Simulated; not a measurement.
# Mn4Si4, PBE: a self-consistent calculation at fixed positions

Program: an electronic-structure code (development build), plane waves with its own PAW datasets. The cell matches entry 2300619 of the Crystallography Open Database, at 1.000 times its volume per atom.

## Input

Lengths are in Å, energies in eV and positions fractional. Keys for the starting density, mixing and convergence are left out.

```yaml
crystal:
  lattice:
    - [4.561843, 0.0, 0.0]
    - [0.0, 4.561843, 0.0]
    - [0.0, 0.0, 4.561843]
  atoms:
    - { symbol: Mn, position: [0.13683, 0.13683, 0.13683] }
    - { symbol: Mn, position: [0.36317, 0.86317, 0.63683] }
    - { symbol: Mn, position: [0.63683, 0.36317, 0.86317] }
    - { symbol: Mn, position: [0.86317, 0.63683, 0.36317] }
    - { symbol: Si, position: [0.8453, 0.8453, 0.8453] }
    - { symbol: Si, position: [0.6547, 0.1547, 0.3453] }
    - { symbol: Si, position: [0.3453, 0.6547, 0.1547] }
    - { symbol: Si, position: [0.1547, 0.3453, 0.6547] }
kpoints:
  mp_grid: { grid: [4, 4, 4], shift: [0.5, 0.5, 0.5] }
magnetization:
  spin_polarized: false
scf:
  occupations: { method: fermi_dirac }
  lower_state_search: "off"
hamiltonian:
  pseudopotentials: { kind: paw }
  xc: pbe
basis:
  ecutwfc: 420
```

## Result

- Free energy: -18142.1175 eV per cell, -2267.7647 eV per atom (its zero depends on the PAW datasets)
- Energy extrapolated to zero smearing: -18141.9537 eV per cell
- Valence electrons: 76
- k-points at the start of the run: 4
- Spin: not polarised

Electrons near each atom are the smooth valence density's integral over a sphere (radii in Å: Mn 1.40, Si 1.40). The spheres may overlap, only waves up to 11 Å⁻¹ are summed, and the values aren't ionic charges.

| Atom | Electrons |
|---|---|
| Mn 1 | 15.13 |
| Mn 2 | 15.13 |
| Mn 3 | 15.13 |
| Mn 4 | 15.13 |
| Si 5 | 3.89 |
| Si 6 | 3.89 |
| Si 7 | 3.89 |
| Si 8 | 3.89 |

Long-wave Fourier components of the smooth valence density, as its integral over the cell times exp(-iG·r), in electrons:

| h k l | d, Å | Re | Im |
|---|---|---|---|
| 0 1 1 | 3.226 | 0.00 | -19.2 |
| 0 1 -1 | 3.226 | 0.00 | -19.2 |
| 1 0 1 | 3.226 | 0.00 | -19.2 |
| 1 0 -1 | 3.226 | 0.00 | 19.2 |
| 1 1 0 | 3.226 | 0.00 | -19.2 |
| 1 -1 0 | 3.226 | 0.00 | -19.2 |
| 1 1 1 | 2.634 | 11.2 | 15.0 |
| 1 1 -1 | 2.634 | 11.2 | -15.0 |
| 1 -1 1 | 2.634 | 11.2 | -15.0 |
| 1 -1 -1 | 2.634 | 11.2 | 15.0 |
| 0 0 2 | 2.281 | -5.38 | 0.00 |
| 0 2 0 | 2.281 | -5.38 | 0.00 |
| 2 0 0 | 2.281 | -5.38 | 0.00 |
| 0 1 2 | 2.040 | 0.00 | -19.4 |

This state isn't known to be the ground state.
